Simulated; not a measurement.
# Ca2Cu4O6, BLYP: a self-consistent calculation at fixed positions

Program: an electronic-structure code (development build), plane waves with its own PAW datasets. The cell is a slab in vacuum. It was generated, and needn't be a real material.

## Input

Lengths are in Å, energies in eV and positions fractional. Keys for the starting density, mixing and convergence are left out.

```yaml
crystal:
  lattice:
    - [3.424267, 0.0, 0.0]
    - [0.278431, 9.981101, 0.0]
    - [0.0, 0.0, 19.53199446]
  atoms:
    - { symbol: Ca, position: [0.316985, 0.253738, 0.55838915] }
    - { symbol: Ca, position: [0.615489, 0.75997, 0.45946026] }
    - { symbol: Cu, position: [0.854424, 0.084506, 0.43518341] }
    - { symbol: Cu, position: [0.905218, 0.418055, 0.44315697] }
    - { symbol: Cu, position: [0.116924, 0.593413, 0.5614922] }
    - { symbol: Cu, position: [0.169695, 0.896286, 0.55414129] }
    - { symbol: O, position: [0.901534, 0.09331, 0.56481659] }
    - { symbol: O, position: [0.83721, 0.426554, 0.55393014] }
    - { symbol: O, position: [0.114448, 0.572496, 0.45830019] }
    - { symbol: O, position: [0.141091, 0.922257, 0.45410067] }
    - { symbol: O, position: [0.571009, 0.238269, 0.4604149] }
    - { symbol: O, position: [0.412455, 0.744318, 0.5637869] }
kpoints:
  mp_grid: { grid: [5, 2, 1], shift: [0.0, 0.5, 0.0] }
magnetization:
  spin_polarized: false
scf:
  occupations: { method: fermi_dirac, width: 0.0101 }
  lower_state_search: "off"
hamiltonian:
  pseudopotentials: { kind: paw }
  xc: blyp
efield:
  axis: 3
  dipole_correction: true
basis:
  ecutwfc: 420
```

## Result

- Free energy: -33595.6023 eV per cell, -2799.6335 eV per atom (its zero depends on the PAW datasets)
- Energy extrapolated to zero smearing: -33595.6003 eV per cell
- Valence electrons: 132
- k-points at the start of the run: 5
- Spin: not polarised

Electrons near each atom are the smooth valence density's integral over a sphere (radii in Å: Ca 1.40, Cu 1.40, O 0.95). The spheres may overlap, only waves up to 11 Å⁻¹ are summed, and the values aren't ionic charges.

| Atom | Electrons |
|---|---|
| Ca 1 | 8.71 |
| Ca 2 | 8.65 |
| Cu 3 | 18.63 |
| Cu 4 | 18.72 |
| Cu 5 | 18.80 |
| Cu 6 | 19.04 |
| O 7 | 5.50 |
| O 8 | 5.54 |
| O 9 | 5.64 |
| O 10 | 5.62 |
| O 11 | 5.57 |
| O 12 | 5.74 |

Long-wave Fourier components of the smooth valence density, as its integral over the cell times exp(-iG·r), in electrons:

| h k l | d, Å | Re | Im |
|---|---|---|---|
| 0 0 1 | 19.532 | -123 | 2.38 |
| 0 1 0 | 9.981 | -0.65 | 2.34 |
| 0 0 2 | 9.766 | 97.0 | -3.94 |
| 0 1 1 | 8.888 | -8.20 | -4.37 |
| 0 1 -1 | 8.888 | 9.80 | -0.65 |
| 0 1 2 | 6.980 | 15.2 | 6.02 |
| 0 1 -2 | 6.980 | -17.5 | -0.20 |
| 0 0 3 | 6.511 | -60.0 | 4.14 |
| 0 1 3 | 5.453 | -19.3 | -6.66 |
| 0 1 -3 | 5.453 | 22.4 | -0.01 |
| 0 2 0 | 4.991 | 13.8 | -0.01 |
| 0 0 4 | 4.883 | 18.8 | -2.85 |
| 0 2 1 | 4.835 | -12.1 | -4.39 |
| 0 2 -1 | 4.835 | -13.1 | 3.13 |

This state isn't known to be the ground state.
